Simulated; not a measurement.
# SrAu4Ir, r2SCAN with spin-orbit coupling: a self-consistent calculation at fixed positions

Program: an electronic-structure code (development build), plane waves with its own PAW datasets. The cell is a crystal's, with a point defect. It was generated, and needn't be a real material.

## Input

Lengths are in Å, energies in eV and positions fractional. Keys for the starting density, mixing and convergence are left out.

```yaml
crystal:
  lattice:
    - [2.92425, 4.905952, -0.012344]
    - [-2.70376, 4.778652, -0.092651]
    - [0.065878, -0.049727, 4.723234]
  atoms:
    - { symbol: Sr, position: [0.993566, 0.025423, 0.058805] }
    - { symbol: Au, position: [0.363761, 0.302694, 0.963904] }
    - { symbol: Au, position: [0.666015, 0.706677, 0.977284] }
    - { symbol: Au, position: [0.485087, 0.524346, 0.531768] }
    - { symbol: Ir, position: [0.498401, 0.981826, 0.500098], spin: 1, spin_axis: [0.01395, -0.01053, 0.99985] }
    - { symbol: Au, position: [0.989576, 0.526316, 0.4758] }
kpoints:
  mp_grid: { grid: [4, 4, 4], shift: [0.0, 0.5, 0.0] }
magnetization:
  noncollinear: true
  spin_orbit: true
scf:
  occupations: { method: fermi_dirac }
hamiltonian:
  pseudopotentials: { kind: paw_fr }
  xc: r2scan
basis:
  ecutwfc: 500
```

## Result

- Free energy: -68030.2722 eV per cell, -11338.3787 eV per atom (its zero depends on the PAW datasets)
- Energy extrapolated to zero smearing: -68030.2292 eV per cell
- Valence electrons: 103
- k-points at the start of the run: 64
- Spin: spinor wavefunctions, with every site's spin moment under 0.01 μB

Electrons near each atom are the smooth valence density's integral over a sphere (radii in Å: Sr 1.40, Au 1.40, Ir 1.40). The spheres may overlap, only waves up to 11 Å⁻¹ are summed, and the values aren't ionic charges.

| Atom | Electrons |
|---|---|
| Sr 1 | 7.99 |
| Au 2 | 17.91 |
| Au 3 | 17.95 |
| Au 4 | 17.95 |
| Ir 5 | 15.93 |
| Au 6 | 17.86 |

Long-wave Fourier components of the smooth valence density, as its integral over the cell times exp(-iG·r), in electrons:

| h k l | d, Å | Re | Im |
|---|---|---|---|
| 1 0 0 | 4.961 | -25.0 | 1.41 |
| 1 1 0 | 4.838 | -25.4 | 0.41 |
| 0 1 0 | 4.767 | -19.5 | 5.64 |
| 0 0 1 | 4.721 | -7.25 | 3.88 |
| 1 0 1 | 3.444 | 2.26 | -7.13 |
| 1 1 -1 | 3.417 | 1.81 | 2.13 |
| 0 1 -1 | 3.416 | 10.8 | -1.78 |
| 1 0 -1 | 3.396 | 0.10 | 11.5 |
| 1 1 1 | 3.342 | -0.42 | 1.88 |
| 0 1 1 | 3.296 | 11.7 | -9.39 |
| 2 1 0 | 2.854 | 12.9 | -3.89 |
| 1 -1 0 | 2.811 | 15.7 | 0.64 |
| 1 2 0 | 2.744 | 14.9 | -6.88 |
| 2 0 0 | 2.480 | 24.3 | 4.64 |

This state isn't known to be the ground state.
